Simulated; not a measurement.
# VCl2, a composed functional: a self-consistent calculation at fixed positions

Program: an electronic-structure code (development build), plane waves with its own PAW datasets. The cell matches entry 1528165 of the Crystallography Open Database, at 0.992 times its volume per atom.

## Input

Lengths are in Å, energies in eV and positions fractional. Keys for the starting density, mixing and convergence are left out.

```yaml
crystal:
  lattice:
    - [1.794989, 3.109011, 0.0]
    - [-1.794989, 3.109011, 0.0]
    - [0.0, 0.0, 5.81377]
  atoms:
    - { symbol: V, position: [0.0, 0.0, 0.0] }
    - { symbol: Cl, position: [0.3333, 0.3334, 0.25] }
    - { symbol: Cl, position: [0.6667, 0.6666, 0.75] }
kpoints:
  mp_grid: { grid: [6, 6, 3], shift: [0.0, 0.0, 0.5] }
magnetization:
  spin_polarized: false
scf:
  occupations: { method: fermi_dirac }
  lower_state_search: "off"
hamiltonian:
  pseudopotentials: { kind: paw }
  xc: { exchange: r2scan, correlation: pbesol }
basis:
  ecutwfc: 500
```

## Result

- Free energy: -5096.9769 eV per cell, -1698.9923 eV per atom (its zero depends on the PAW datasets)
- Energy extrapolated to zero smearing: -5096.9122 eV per cell
- Valence electrons: 27
- k-points at the start of the run: 34
- Spin: not polarised

Electrons near each atom are the smooth valence density's integral over a sphere (radii in Å: V 1.40, Cl 1.28). The spheres may overlap, only waves up to 11 Å⁻¹ are summed, and the values aren't ionic charges.

| Atom | Electrons |
|---|---|
| V 1 | 11.83 |
| Cl 2 | 6.28 |
| Cl 3 | 6.28 |

Long-wave Fourier components of the smooth valence density, as its integral over the cell times exp(-iG·r), in electrons:

| h k l | d, Å | Re | Im |
|---|---|---|---|
| 0 0 1 | 5.814 | 11.2 | 0.00 |
| 0 1 0 | 3.109 | 4.81 | 0.00 |
| 1 0 0 | 3.109 | 4.81 | 0.00 |
| 1 1 0 | 3.109 | 4.81 | 0.00 |
| 0 0 2 | 2.907 | 1.46 | 0.00 |
| 0 1 1 | 2.742 | 2.49 | 0.00 |
| 0 1 -1 | 2.742 | 13.0 | 0.00 |
| 1 0 1 | 2.742 | 2.49 | 0.00 |
| 1 0 -1 | 2.742 | 13.0 | 0.00 |
| 1 1 1 | 2.742 | 13.0 | 0.00 |
| 1 1 -1 | 2.742 | 2.49 | 0.00 |
| 0 1 2 | 2.123 | 7.83 | 0.00 |
| 0 1 -2 | 2.123 | 7.92 | 0.00 |
| 1 0 2 | 2.123 | 7.83 | 0.00 |

This state isn't known to be the ground state.
